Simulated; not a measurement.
# Zn6Fe2, PBEsol with spin-orbit coupling: a self-consistent calculation at fixed positions

Program: an electronic-structure code (development build), plane waves with its own PAW datasets. The cell is a known structure type with other elements put in, then strained and with its atoms displaced. It was generated, and needn't be a real material.

## Input

Lengths are in Å, energies in eV and positions fractional. Keys for the starting density, mixing and convergence are left out.

```yaml
crystal:
  lattice:
    - [2.919432, 4.35786, 0.156854]
    - [3.085483, -4.470592, -0.224691]
    - [0.04533, -0.173087, -3.745511]
  atoms:
    - { symbol: Zn, position: [0.308956, 0.110813, 0.746629] }
    - { symbol: Zn, position: [0.696515, 0.887827, 0.236844] }
    - { symbol: Zn, position: [0.111151, 0.311061, 0.242636] }
    - { symbol: Zn, position: [0.883832, 0.69765, 0.760889] }
    - { symbol: Fe, position: [0.365836, 0.630166, 0.741357], spin: 4, spin_axis: [0.01209, -0.04616, -0.99886] }
    - { symbol: Fe, position: [0.646497, 0.364381, 0.251514], spin: 4, spin_axis: [0.01209, -0.04616, -0.99886] }
    - { symbol: Zn, position: [0.81973, 0.185768, 0.763711] }
    - { symbol: Zn, position: [0.172282, 0.834624, 0.249525] }
kpoints:
  mp_grid: { grid: [4, 4, 5], shift: [0.5, 0.5, 0.5] }
magnetization:
  noncollinear: true
  spin_orbit: true
scf:
  occupations: { method: fermi_dirac, width: 0.0353 }
hamiltonian:
  pseudopotentials: { kind: paw_fr }
  xc: pbesol
basis:
  ecutwfc: 420
```

## Result

- Free energy: -28582.2626 eV per cell, -3572.7828 eV per atom (its zero depends on the PAW datasets)
- Energy extrapolated to zero smearing: -28582.2558 eV per cell
- Valence electrons: 104
- k-points at the start of the run: 80
- Spin: spinor wavefunctions
- Total spin moment of the cell: about (-0.2, 1.4, -4.0) μB

Electrons near each atom are the smooth valence density's integral over a sphere (radii in Å: Zn 1.40, Fe 1.40). The spheres may overlap, only waves up to 11 Å⁻¹ are summed, and the values aren't ionic charges. The spin moments are the program's own, under a smooth weight round each atom that overlaps its neighbours', so an atom can show some of a neighbour's spin and they needn't add up to the total.

| Atom | Electrons | Spin moment (x, y, z), μB |
|---|---|---|
| Zn 1 | 11.81 | 0.00, -0.01, 0.02 |
| Zn 2 | 11.83 | 0.00, -0.01, 0.02 |
| Zn 3 | 11.83 | 0.00, -0.01, 0.01 |
| Zn 4 | 11.85 | 0.00, -0.01, 0.01 |
| Fe 5 | 15.66 | -0.10, 0.70, -1.99 |
| Fe 6 | 15.72 | -0.10, 0.68, -1.93 |
| Zn 7 | 11.97 | 0.00, 0.00, 0.00 |
| Zn 8 | 11.90 | 0.00, 0.00, 0.01 |

Long-wave Fourier components of the smooth valence density, as its integral over the cell times exp(-iG·r), in electrons:

| h k l | d, Å | Re | Im |
|---|---|---|---|
| 0 1 0 | 5.043 | -0.89 | -0.66 |
| 1 0 0 | 4.876 | -0.09 | 1.29 |
| 1 -1 0 | 4.399 | -2.03 | -0.69 |
| 0 0 1 | 3.734 | 1.68 | -0.05 |
| 0 1 1 | 3.104 | -6.14 | -1.04 |
| 1 0 -1 | 3.012 | -5.98 | 3.52 |
| 1 1 0 | 3.000 | 10.3 | -0.80 |
| 1 -1 -1 | 2.980 | 4.53 | 0.23 |
| 1 0 1 | 2.920 | 8.58 | 0.44 |
| 0 1 -1 | 2.907 | 7.59 | 0.47 |
| 1 -1 1 | 2.730 | -3.98 | 1.05 |
| 1 -2 0 | 2.673 | 0.21 | -5.15 |
| 2 -1 0 | 2.598 | 0.72 | -2.04 |
| 0 2 0 | 2.521 | -19.9 | 1.74 |

This state isn't known to be the ground state.
